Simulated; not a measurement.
# O3CrEr, r2SCAN: a self-consistent calculation at fixed positions

Program: an electronic-structure code (development build), plane waves with its own PAW datasets. The cell is a known structure type with other elements put in, at an estimated volume. It was generated, and needn't be a real material.

## Input

Lengths are in Å, energies in eV and positions fractional. Keys for the starting density, mixing and convergence are left out.

```yaml
crystal:
  lattice:
    - [3.79552987, 0.0, 0.0]
    - [0.0, 3.79552987, 0.0]
    - [0.0, 0.0, 3.79552987]
  atoms:
    - { symbol: O, position: [0.5, 0.5, 0.0] }
    - { symbol: O, position: [0.0, 0.5, 0.5] }
    - { symbol: O, position: [0.5, 0.0, 0.5] }
    - { symbol: Cr, position: [0.5, 0.5, 0.5] }
    - { symbol: Er, position: [0.0, 0.0, 0.0] }
kpoints:
  mp_grid: { grid: [5, 5, 5], shift: [0.0, 0.0, 0.0] }
magnetization:
  spin_polarized: false
scf:
  occupations: { method: fermi_dirac }
  lower_state_search: standard
hamiltonian:
  pseudopotentials: { kind: paw }
  xc: r2scan
basis:
  ecutwfc: 500
```

## Result

- Free energy: -17190.3551 eV per cell, -3438.0710 eV per atom (its zero depends on the PAW datasets)
- Energy extrapolated to zero smearing: -17190.1318 eV per cell
- Valence electrons: 54
- k-points at the start of the run: 63 (the crystal's symmetry wasn't imposed)
- Spin: not polarised

Electrons near each atom are the smooth valence density's integral over a sphere (radii in Å: O 0.95, Cr 1.40, Er 1.40). The spheres may overlap, only waves up to 11 Å⁻¹ are summed, and the values aren't ionic charges.

| Atom | Electrons |
|---|---|
| O 1 | 5.77 |
| O 2 | 5.77 |
| O 3 | 5.77 |
| Cr 4 | 14.92 |
| Er 5 | 19.83 |

Long-wave Fourier components of the smooth valence density, as the integral over the cell of the density times exp(-iG·r), in electrons:

| h k l | d, Å | Re | Im |
|---|---|---|---|
| 0 0 1 | 3.796 | 0.90 | 0.00 |
| 0 1 0 | 3.796 | 0.90 | 0.00 |
| 1 0 0 | 3.796 | 0.90 | 0.00 |
| 0 1 1 | 2.684 | 17.9 | 0.00 |
| 0 1 -1 | 2.684 | 17.9 | 0.00 |
| 1 0 1 | 2.684 | 17.9 | 0.00 |
| 1 0 -1 | 2.684 | 17.9 | 0.00 |
| 1 1 0 | 2.684 | 17.9 | 0.00 |
| 1 -1 0 | 2.684 | 17.9 | 0.00 |
| 1 1 1 | 2.191 | 14.4 | 0.00 |
| 1 1 -1 | 2.191 | 14.4 | 0.00 |
| 1 -1 1 | 2.191 | 14.4 | 0.00 |
| 1 -1 -1 | 2.191 | 14.4 | 0.00 |
| 0 0 2 | 1.898 | 24.2 | 0.00 |

This state isn't known to be the ground state. Spin polarisation was switched off, and a magnetic state may lie much lower.
